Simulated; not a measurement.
# ISr2La, a composed functional: a self-consistent calculation at fixed positions

Program: an electronic-structure code (development build), plane waves with its own PAW datasets. The cell is a known structure type with other elements put in, at an estimated volume. It was generated, and needn't be a real material.

## Input

Lengths are in Å, energies in eV and positions fractional. Keys for the starting density, mixing and convergence are left out.

```yaml
crystal:
  lattice:
    - [2.137813, 3.702799, 0.0]
    - [-2.137813, 3.702799, 0.0]
    - [-2.137813, 1.234263, 8.214345]
  atoms:
    - { symbol: I, position: [0.0, 0.0, 0.0] }
    - { symbol: Sr, position: [0.2764, 0.4472, 0.8292] }
    - { symbol: Sr, position: [0.7236, 0.5528, 0.1708] }
    - { symbol: La, position: [0.5, 0.0, 0.5] }
kpoints:
  mp_grid: { grid: [5, 5, 3], shift: [0.0, 0.5, 0.0] }
magnetization:
  spin_polarized: false
scf:
  occupations: { method: cold, width: 0.0448 }
  lower_state_search: "off"
hamiltonian:
  pseudopotentials: { kind: paw }
  xc: { exchange: { pbe: 0.71, slater: 0.29 }, correlation: lda }
basis:
  ecutwfc: 420
```

## Result

- Free energy: -20845.8440 eV per cell, -5211.4610 eV per atom (its zero depends on the PAW datasets)
- Energy extrapolated to zero smearing: -20845.8433 eV per cell
- Valence electrons: 48
- k-points at the start of the run: 24
- Spin: not polarised

Electrons near each atom are the smooth valence density's integral over a sphere (radii in Å: I 1.40, Sr 1.40, La 1.40). The spheres may overlap, only waves up to 11 Å⁻¹ are summed, and the values aren't ionic charges.

| Atom | Electrons |
|---|---|
| I 1 | 15.50 |
| Sr 2 | 8.34 |
| Sr 3 | 8.34 |
| La 4 | 8.23 |

Long-wave Fourier components of the smooth valence density, as its integral over the cell times exp(-iG·r), in electrons:

| h k l | d, Å | Re | Im |
|---|---|---|---|
| 0 0 1 | 8.214 | 14.6 | 0.00 |
| 0 0 2 | 4.107 | 11.8 | 0.00 |
| 0 1 1 | 3.662 | 4.53 | 0.00 |
| 1 0 0 | 3.662 | 4.56 | 0.00 |
| 1 1 0 | 3.662 | 4.56 | 0.00 |
| 0 1 0 | 3.546 | 6.17 | 0.00 |
| 1 0 -1 | 3.546 | 6.14 | 0.00 |
| 1 1 1 | 3.546 | 6.14 | 0.00 |
| 1 1 -1 | 3.174 | 22.7 | 0.00 |
| 0 1 2 | 3.174 | 22.7 | 0.00 |
| 1 0 1 | 3.174 | 22.7 | 0.00 |
| 0 1 -1 | 2.960 | -0.61 | 0.00 |
| 1 0 -2 | 2.960 | -0.60 | 0.00 |
| 1 1 2 | 2.960 | -0.60 | 0.00 |

This state isn't known to be the ground state.
